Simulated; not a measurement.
# S2CuSc, a composed functional: a self-consistent calculation at fixed positions

Program: an electronic-structure code (development build), plane waves with its own PAW datasets. The cell is a crystal's, with a point defect. It was generated, and needn't be a real material.

## Input

Lengths are in Å, energies in eV and positions fractional. Keys for the starting density, mixing and convergence are left out.

```yaml
crystal:
  lattice:
    - [1.845238, 3.192135, 0.006236]
    - [-1.846721, 3.192992, 0.006305]
    - [-0.000112, 0.011827, 6.02796]
  atoms:
    - { symbol: S, position: [0.330384, 0.341687, 0.769273] }
    - { symbol: Cu, position: [0.678596, 0.652293, 0.256449], spin: 1.0 }
    - { symbol: S, position: [0.361837, 0.333883, 0.421033] }
    - { symbol: Sc, position: [0.990366, 0.021876, 0.977856] }
kpoints:
  mp_grid: { grid: [3, 3, 2], shift: [0, 0, 0] }
magnetization:
  spin_polarized: true
scf:
  occupations: { method: fermi_dirac, width: 0.0109 }
hamiltonian:
  pseudopotentials: { kind: paw }
  xc:
    exchange: pbe
    correlation: pbe
    exx: { coeff: 0.225, omega: 0.254 }
basis:
  ecutwfc: 420
```

## Result

The hybrid ran on the mesh above. Its free energy and density were then corrected to a 6×6×3 mesh, by adding the change that a PBE run showed between the two meshes.

- Free energy: -10567.5961 eV per cell, -2641.8990 eV per atom (its zero depends on the PAW datasets)
- Valence electrons: 42
- k-points at the start of the run: 10
- Spin: collinear
- Total spin moment of the cell: about 0.0 μB

Electrons near each atom are the smooth valence density's integral over a sphere (radii in Å: S 1.32, Cu 1.40, Sc 1.40). The spheres may overlap, only waves up to 11 Å⁻¹ are summed, and the values aren't ionic charges. The spin moments are the program's own, from other spheres that don't overlap.

| Atom | Electrons | Spin moment, μB |
|---|---|---|
| S 1 | 5.65 | 0.01 |
| Cu 2 | 18.87 | 0.01 |
| S 3 | 5.54 | 0.01 |
| Sc 4 | 9.62 | 0.03 |

Long-wave Fourier components of the smooth valence density, as the integral over the cell of the density times exp(-iG·r), in electrons:

| h k l | d, Å | Re | Im |
|---|---|---|---|
| 0 0 1 | 6.028 | 4.77 | -13.9 |
| 0 1 0 | 3.197 | -5.17 | 6.53 |
| 1 0 0 | 3.196 | -3.22 | 9.27 |
| 1 1 0 | 3.192 | -3.08 | -8.45 |
| 0 0 2 | 3.014 | -9.61 | 5.88 |
| 0 1 1 | 2.826 | 19.7 | 8.55 |
| 1 1 1 | 2.826 | -6.73 | 5.38 |
| 1 0 1 | 2.826 | 21.1 | 7.73 |
| 0 1 -1 | 2.822 | -5.77 | -8.06 |
| 1 0 -1 | 2.821 | -6.71 | -5.42 |
| 1 1 -1 | 2.817 | 19.9 | -8.60 |
| 1 1 2 | 2.196 | 10.3 | 10.2 |
| 0 1 2 | 2.195 | 12.4 | -10.1 |
| 1 0 2 | 2.195 | 10.0 | -10.1 |

This state isn't known to be the ground state. The atoms' spin moments are those before the correction to the finer mesh.
